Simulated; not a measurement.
# EuSi2Al2, r2SCAN +U: a self-consistent calculation at fixed positions

Program: an electronic-structure code (development build), plane waves with its own PAW datasets. The cell is a slab in vacuum. It was generated, and needn't be a real material.

## Input

Lengths are in Å, energies in eV and positions fractional. Keys for the starting density, mixing and convergence are left out.

```yaml
crystal:
  lattice:
    - [4.117234, 0.0, 0.0]
    - [2.152672, -7.835901, 0.0]
    - [0.0, 0.0, 19.04580464]
  symmetry: { detect: false, time_reversal: true }
  atoms:
    - { symbol: Eu, position: [0.725674, 0.950619, 0.50944674] }
    - { symbol: Si, position: [0.106637, 0.179316, 0.50361856] }
    - { symbol: Si, position: [0.484375, 0.594229, 0.52128358] }
    - { symbol: Al, position: [0.035696, 0.474211, 0.55370749] }
    - { symbol: Al, position: [0.599014, 0.314665, 0.44629251] }
kpoints:
  mp_grid: { grid: [5, 3, 1], shift: [0.5, 0.0, 0.0] }
magnetization:
  spin_polarized: false
scf:
  occupations: { method: gaussian, width: 0.0626 }
hamiltonian:
  pseudopotentials: { kind: paw }
  xc: r2scan
  hubbard:
    projectors: all-electron-ortho-atomic
    sites: [{ species: Eu, l: f, u_eff: 4.2 }]
efield:
  axis: 3
  dipole_correction: true
  amplitude: 0.26
basis:
  ecutwfc: 500
```

## Result

- Free energy: -11127.9938 eV per cell, -2225.5988 eV per atom (its zero depends on the PAW datasets)
- Energy extrapolated to zero smearing: -11127.9865 eV per cell
- Valence electrons: 31
- k-points at the start of the run: 8
- Spin: not polarised

Electrons near each atom are the smooth valence density's integral over a sphere (radii in Å: Eu 1.40, Si 1.40, Al 1.40). The spheres may overlap, only waves up to 11 Å⁻¹ are summed, and the values aren't ionic charges.

| Atom | Electrons |
|---|---|
| Eu 1 | 14.65 |
| Si 2 | 3.49 |
| Si 3 | 3.33 |
| Al 4 | 2.13 |
| Al 5 | 1.98 |

Eigenvalues of the Hubbard occupation matrices (for one spin):

- Eu 1 4f: 0.00 0.01 0.01 0.15 1.00 1.00 1.00

Long-wave Fourier components of the smooth valence density, as its integral over the cell times exp(-iG·r), in electrons:

| h k l | d, Å | Re | Im |
|---|---|---|---|
| 0 0 1 | 19.046 | -29.8 | 1.52 |
| 0 0 2 | 9.523 | 26.7 | -2.89 |
| 0 1 0 | 7.836 | 9.77 | 0.83 |
| 0 1 1 | 7.247 | -10.9 | -0.98 |
| 0 1 -1 | 7.247 | -8.86 | -1.06 |
| 0 0 3 | 6.349 | -22.5 | 3.95 |
| 0 1 2 | 6.051 | 12.0 | 1.27 |
| 0 1 -2 | 6.051 | 8.37 | 1.72 |
| 0 1 3 | 4.933 | -12.5 | -1.39 |
| 0 1 -3 | 4.933 | -8.20 | -2.64 |
| 0 0 4 | 4.761 | 18.2 | -4.61 |
| 0 1 4 | 4.069 | 12.4 | 1.20 |
| 0 1 -4 | 4.069 | 8.06 | 3.57 |
| 1 1 0 | 3.994 | -3.85 | 7.92 |

This state isn't known to be the ground state.
